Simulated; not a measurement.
# As8In4Ba8, r2SCAN: a self-consistent calculation at fixed positions

Program: an electronic-structure code (development build), plane waves with its own PAW datasets. The cell is a crystal's, with a point defect. It was generated, and needn't be a real material.

## Input

Lengths are in Å, energies in eV and positions fractional. Keys for the starting density, mixing and convergence are left out.

```yaml
crystal:
  lattice:
    - [0.03249, -0.193277, 9.559938]
    - [4.574038, -7.323092, 0.16585]
    - [4.534062, 7.298119, -0.134327]
  atoms:
    - { symbol: As, position: [0.986085, 0.993089, 0.992546] }
    - { symbol: In, position: [0.006921, 0.499278, 0.507966] }
    - { symbol: In, position: [0.504613, 0.989806, 0.49665] }
    - { symbol: In, position: [0.505337, 0.497235, 0.021847] }
    - { symbol: Ba, position: [0.216157, 0.236387, 0.750878] }
    - { symbol: Ba, position: [0.214344, 0.752145, 0.241762] }
    - { symbol: Ba, position: [0.726912, 0.252773, 0.264132] }
    - { symbol: Ba, position: [0.710125, 0.764604, 0.758749] }
    - { symbol: Ba, position: [0.27243, 0.263073, 0.255769] }
    - { symbol: Ba, position: [0.294313, 0.762232, 0.761086] }
    - { symbol: Ba, position: [0.799254, 0.244972, 0.748401] }
    - { symbol: Ba, position: [0.775712, 0.767449, 0.246664] }
    - { symbol: In, position: [0.007908, 0.409857, 0.096964] }
    - { symbol: As, position: [0.002464, 0.886286, 0.59134] }
    - { symbol: As, position: [0.505207, 0.399137, 0.607197] }
    - { symbol: As, position: [0.497206, 0.891234, 0.092762] }
    - { symbol: As, position: [0.989706, 0.09854, 0.393054] }
    - { symbol: As, position: [0.998485, 0.611999, 0.9027] }
    - { symbol: As, position: [0.501529, 0.099909, 0.890367] }
    - { symbol: As, position: [0.496267, 0.598684, 0.396855] }
kpoints:
  mp_grid: { grid: [2, 3, 3], shift: [0.0, 0.0, 0.0] }
magnetization:
  spin_polarized: false
scf:
  occupations: { method: fermi_dirac }
  lower_state_search: "off"
hamiltonian:
  pseudopotentials: { kind: paw }
  xc: r2scan
basis:
  ecutwfc: 500
```

## Result

- Free energy: -109095.8921 eV per cell, -5454.7946 eV per atom (its zero depends on the PAW datasets)
- Energy extrapolated to zero smearing: -109095.6967 eV per cell
- Valence electrons: 252
- k-points at the start of the run: 10
- Spin: not polarised

Electrons near each atom are the smooth valence density's integral over a sphere (radii in Å: As 1.40, In 1.40, Ba 1.40). The spheres may overlap, only waves up to 11 Å⁻¹ are summed, and the values aren't ionic charges.

| Atom | Electrons |
|---|---|
| As 1 | 13.76 |
| In 2 | 11.39 |
| In 3 | 11.38 |
| In 4 | 11.37 |
| Ba 5 | 7.37 |
| Ba 6 | 7.38 |
| Ba 7 | 7.37 |
| Ba 8 | 7.37 |
| Ba 9 | 7.36 |
| Ba 10 | 7.37 |
| Ba 11 | 7.37 |
| Ba 12 | 7.39 |
| In 13 | 11.52 |
| As 14 | 13.93 |
| As 15 | 13.90 |
| As 16 | 13.97 |
| As 17 | 13.96 |
| As 18 | 13.97 |
| As 19 | 13.96 |
| As 20 | 13.95 |

Long-wave Fourier components of the smooth valence density, as its integral over the cell times exp(-iG·r), in electrons:

| h k l | d, Å | Re | Im |
|---|---|---|---|
| 1 0 0 | 9.554 | 0.71 | 1.70 |
| 0 1 0 | 7.748 | 5.64 | 5.34 |
| 0 0 1 | 7.711 | 1.50 | 1.05 |
| 0 1 -1 | 7.306 | 2.23 | 1.47 |
| 1 1 0 | 6.100 | 5.01 | 3.91 |
| 1 0 -1 | 6.047 | 0.53 | -1.18 |
| 1 0 1 | 5.955 | 0.13 | 0.91 |
| 1 -1 0 | 5.939 | 3.71 | 2.58 |
| 1 1 -1 | 5.921 | 0.46 | 5.71 |
| 1 -1 1 | 5.693 | 7.51 | -5.47 |
| 2 0 0 | 4.777 | 97.2 | 1.00 |
| 0 1 1 | 4.554 | 5.14 | 5.56 |
| 0 2 -1 | 4.304 | 1.63 | -0.19 |
| 0 1 -2 | 4.286 | -0.83 | -0.88 |

This state isn't known to be the ground state.
